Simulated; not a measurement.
# Sb4Y4, PBE: a self-consistent calculation at fixed positions

Program: an electronic-structure code (development build), plane waves with its own PAW datasets. The cell is strained, with displaced atoms. It was generated, and needn't be a real material.

## Input

Lengths are in Å, energies in eV and positions fractional. Keys for the starting density, mixing and convergence are left out.

```yaml
crystal:
  lattice:
    - [-3.135234, 6.256521, 3.176236]
    - [3.142453, -3.066648, 6.236466]
    - [3.140629, 3.117731, 0.026454]
  atoms:
    - { symbol: Sb, position: [0.00552, 0.00548, 0.044037] }
    - { symbol: Sb, position: [0.00851, 0.554389, 0.482587] }
    - { symbol: Sb, position: [0.484221, 0.745081, 0.744407] }
    - { symbol: Sb, position: [0.527885, 0.285214, 0.220958] }
    - { symbol: "Y", position: [0.287643, 0.358598, 0.886544] }
    - { symbol: "Y", position: [0.224099, 0.850699, 0.444336] }
    - { symbol: "Y", position: [0.793568, 0.118372, 0.600359] }
    - { symbol: "Y", position: [0.764827, 0.640493, 0.145833] }
kpoints:
  mp_grid: { grid: [3, 3, 4], shift: [0.0, 0.0, 0.5] }
magnetization:
  spin_polarized: false
scf:
  occupations: { method: fermi_dirac }
  lower_state_search: "off"
hamiltonian:
  pseudopotentials: { kind: paw }
  xc: pbe
basis:
  ecutwfc: 420
```

## Result

- Free energy: -41339.7027 eV per cell, -5167.4628 eV per atom (its zero depends on the PAW datasets)
- Energy extrapolated to zero smearing: -41339.6884 eV per cell
- Valence electrons: 104
- k-points at the start of the run: 18
- Spin: not polarised

Electrons near each atom are the smooth valence density's integral over a sphere (radii in Å: Sb 1.40, Y 1.40). The spheres may overlap, only waves up to 11 Å⁻¹ are summed, and the values aren't ionic charges.

| Atom | Electrons |
|---|---|
| Sb 1 | 13.40 |
| Sb 2 | 13.40 |
| Sb 3 | 13.26 |
| Sb 4 | 13.29 |
| Y 5 | 8.83 |
| Y 6 | 9.00 |
| Y 7 | 8.78 |
| Y 8 | 8.87 |

Long-wave Fourier components of the smooth valence density, as its integral over the cell times exp(-iG·r), in electrons:

| h k l | d, Å | Re | Im |
|---|---|---|---|
| 0 1 0 | 7.517 | -2.09 | 5.68 |
| 1 0 0 | 7.258 | 2.92 | -0.19 |
| 1 -1 0 | 5.726 | 4.14 | -4.53 |
| 1 1 0 | 4.830 | 9.55 | 5.37 |
| 1 0 1 | 4.234 | 1.11 | -4.69 |
| 0 0 1 | 4.232 | -1.50 | -3.45 |
| 0 1 1 | 3.790 | -2.19 | -6.12 |
| 0 2 0 | 3.759 | -5.39 | -3.82 |
| 1 -1 1 | 3.747 | 2.62 | -3.25 |
| 1 1 1 | 3.634 | 15.1 | -2.37 |
| 2 0 0 | 3.629 | 17.2 | 2.01 |
| 1 -2 0 | 3.594 | 14.7 | 14.7 |
| 0 1 -1 | 3.593 | 15.0 | -10.2 |
| 2 -1 0 | 3.508 | -1.87 | -2.35 |

This state isn't known to be the ground state.
